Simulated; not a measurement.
# Ba4Te4Se4Ge2, PBE: a self-consistent calculation at fixed positions

Program: an electronic-structure code (development build), plane waves with its own PAW datasets. The cell is a slab in vacuum. It was generated, and needn't be a real material.

## Input

Lengths are in Å, energies in eV and positions fractional. Keys for the starting density, mixing and convergence are left out.

```yaml
crystal:
  lattice:
    - [7.451846, 0.0, 0.0]
    - [0.630697, 10.063767, 0.0]
    - [0.0, 0.0, 22.2919779]
  atoms:
    - { symbol: Ba, position: [0.238936, 0.109816, 0.40030712] }
    - { symbol: Ba, position: [0.741845, 0.189445, 0.60610536] }
    - { symbol: Te, position: [0.266884, 0.473623, 0.41939693] }
    - { symbol: Te, position: [0.742832, 0.828193, 0.591746] }
    - { symbol: Se, position: [0.466805, 0.463959, 0.58258205] }
    - { symbol: Se, position: [0.976995, 0.825681, 0.42726876] }
    - { symbol: Se, position: [0.506419, 0.832125, 0.42563892] }
    - { symbol: Se, position: [0.993777, 0.470119, 0.58460343] }
    - { symbol: Ge, position: [0.261065, 0.742266, 0.37341156] }
    - { symbol: Ge, position: [0.744405, 0.555105, 0.62658844] }
    - { symbol: Ba, position: [0.211736, 0.745762, 0.54644014] }
    - { symbol: Ba, position: [0.74752, 0.554649, 0.45260219] }
    - { symbol: Te, position: [0.246141, 0.093948, 0.56934676] }
    - { symbol: Te, position: [0.773737, 0.204386, 0.44588136] }
kpoints:
  mp_grid: { grid: [3, 2, 1], shift: [0.5, 0.5, 0.0] }
magnetization:
  spin_polarized: false
scf:
  occupations: { method: fermi_dirac }
hamiltonian:
  pseudopotentials: { kind: paw }
  xc: pbe
basis:
  ecutwfc: 420
efield:
  axis: 3
  dipole_correction: true
```

## Result

- Free energy: -82195.5932 eV per cell, -5871.1138 eV per atom (its zero depends on the PAW datasets)
- Energy extrapolated to zero smearing: -82195.3838 eV per cell
- Valence electrons: 196
- k-points at the start of the run: 3
- Spin: not polarised

Electrons near each atom are the smooth valence density's integral over a sphere (radii in Å: Ba 1.40, Te 1.40, Se 1.40, Ge 1.40). The spheres may overlap, only waves up to 11 Å⁻¹ are summed, and the values aren't ionic charges.

| Atom | Electrons |
|---|---|
| Ba 1 | 7.28 |
| Ba 2 | 7.29 |
| Te 3 | 14.01 |
| Te 4 | 14.00 |
| Se 5 | 14.88 |
| Se 6 | 14.92 |
| Se 7 | 14.97 |
| Se 8 | 15.07 |
| Ge 9 | 12.73 |
| Ge 10 | 12.91 |
| Ba 11 | 7.31 |
| Ba 12 | 7.31 |
| Te 13 | 14.00 |
| Te 14 | 14.02 |

Long-wave Fourier components of the smooth valence density, as its integral over the cell times exp(-iG·r), in electrons:

| h k l | d, Å | Re | Im |
|---|---|---|---|
| 0 0 1 | 22.292 | -166 | 4.38 |
| 0 0 2 | 11.146 | 90.0 | -5.35 |
| 0 1 0 | 10.064 | -18.2 | 24.7 |
| 0 1 1 | 9.172 | 25.6 | -33.7 |
| 0 1 -1 | 9.172 | 1.96 | -4.51 |
| 0 1 2 | 7.470 | -21.2 | 27.6 |
| 0 1 -2 | 7.470 | 14.9 | -16.4 |
| 1 0 0 | 7.437 | 1.06 | 0.37 |
| 0 0 3 | 7.431 | -1.03 | 1.50 |
| 1 0 1 | 7.055 | -25.8 | 0.40 |
| 1 0 -1 | 7.055 | 22.9 | -0.85 |
| 1 0 2 | 6.186 | 33.9 | -0.89 |
| 1 0 -2 | 6.186 | -29.3 | 0.97 |
| 1 1 0 | 6.168 | 4.81 | -5.58 |

This state isn't known to be the ground state.
